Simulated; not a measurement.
# Ba2CaNO6, a composed functional: a self-consistent calculation at fixed positions

Program: an electronic-structure code (development build), plane waves with its own PAW datasets. The cell is a known structure type with other elements put in, at an estimated volume. It was generated, and needn't be a real material.

## Input

Lengths are in Å, energies in eV and positions fractional. Keys for the starting density, mixing and convergence are left out.

```yaml
crystal:
  lattice:
    - [0.0, 5.881814, 0.0]
    - [5.881814, 0.0, 0.0]
    - [2.940907, 2.940907, -4.161422]
  atoms:
    - { symbol: Ba, position: [0.75, 0.25, 0.5] }
    - { symbol: Ba, position: [0.25, 0.75, 0.5] }
    - { symbol: Ca, position: [0.0, 0.0, 0.0] }
    - { symbol: "N", position: [0.5, 0.5, 0.0] }
    - { symbol: O, position: [0.2733, 0.2733, 0.4534] }
    - { symbol: O, position: [0.7267, 0.7267, 0.5466] }
    - { symbol: O, position: [0.2793, 0.26188, 0.0] }
    - { symbol: O, position: [0.26188, 0.7207, 0.0] }
    - { symbol: O, position: [0.7207, 0.73812, 0.0] }
    - { symbol: O, position: [0.73812, 0.2793, 0.0] }
kpoints:
  mp_grid: { grid: [2, 2, 3], shift: [0, 0, 0] }
magnetization:
  spin_polarized: false
scf:
  occupations: { method: fermi_dirac }
hamiltonian:
  pseudopotentials: { kind: paw }
  xc:
    exchange: pbe
    correlation: pbe
    exx: { coeff: 0.437, omega: 0.294 }
basis:
  ecutwfc: 420
```

## Result

The hybrid ran on the mesh above. Its free energy and density were then corrected to a 4×4×4 mesh, by adding the change that a PBE run showed between the two meshes.

- Free energy: -17509.3795 eV per cell, -1750.9379 eV per atom (its zero depends on the PAW datasets)
- Valence electrons: 71
- k-points at the start of the run: 8
- Spin: not polarised

Electrons near each atom are the smooth valence density's integral over a sphere (radii in Å: Ba 1.40, Ca 1.40, N 1.02, O 0.95). The spheres may overlap, only waves up to 11 Å⁻¹ are summed, and the values aren't ionic charges.

| Atom | Electrons |
|---|---|
| Ba 1 | 7.33 |
| Ba 2 | 7.33 |
| Ca 3 | 8.72 |
| N 4 | 4.15 |
| O 5 | 5.50 |
| O 6 | 5.50 |
| O 7 | 5.49 |
| O 8 | 5.49 |
| O 9 | 5.49 |
| O 10 | 5.49 |

Long-wave Fourier components of the smooth valence density, as its integral over the cell times exp(-iG·r), in electrons:

| h k l | d, Å | Re | Im |
|---|---|---|---|
| 0 1 0 | 4.803 | -0.84 | 0.00 |
| 0 1 1 | 4.803 | -0.84 | 0.00 |
| 1 0 0 | 4.803 | -0.84 | 0.00 |
| 1 0 1 | 4.803 | -0.84 | 0.00 |
| 0 0 1 | 4.161 | 10.6 | 0.00 |
| 1 1 1 | 4.159 | 10.4 | 0.00 |
| 1 -1 0 | 4.159 | 10.4 | 0.00 |
| 1 1 0 | 2.942 | 6.60 | 0.00 |
| 1 1 2 | 2.942 | 6.58 | 0.00 |
| 1 -1 1 | 2.942 | 6.59 | 0.00 |
| 1 -1 -1 | 2.942 | 6.59 | 0.00 |
| 0 2 1 | 2.941 | 6.69 | 0.00 |
| 2 0 1 | 2.941 | 6.69 | 0.00 |
| 0 1 2 | 2.509 | 3.69 | 0.00 |

This state isn't known to be the ground state.
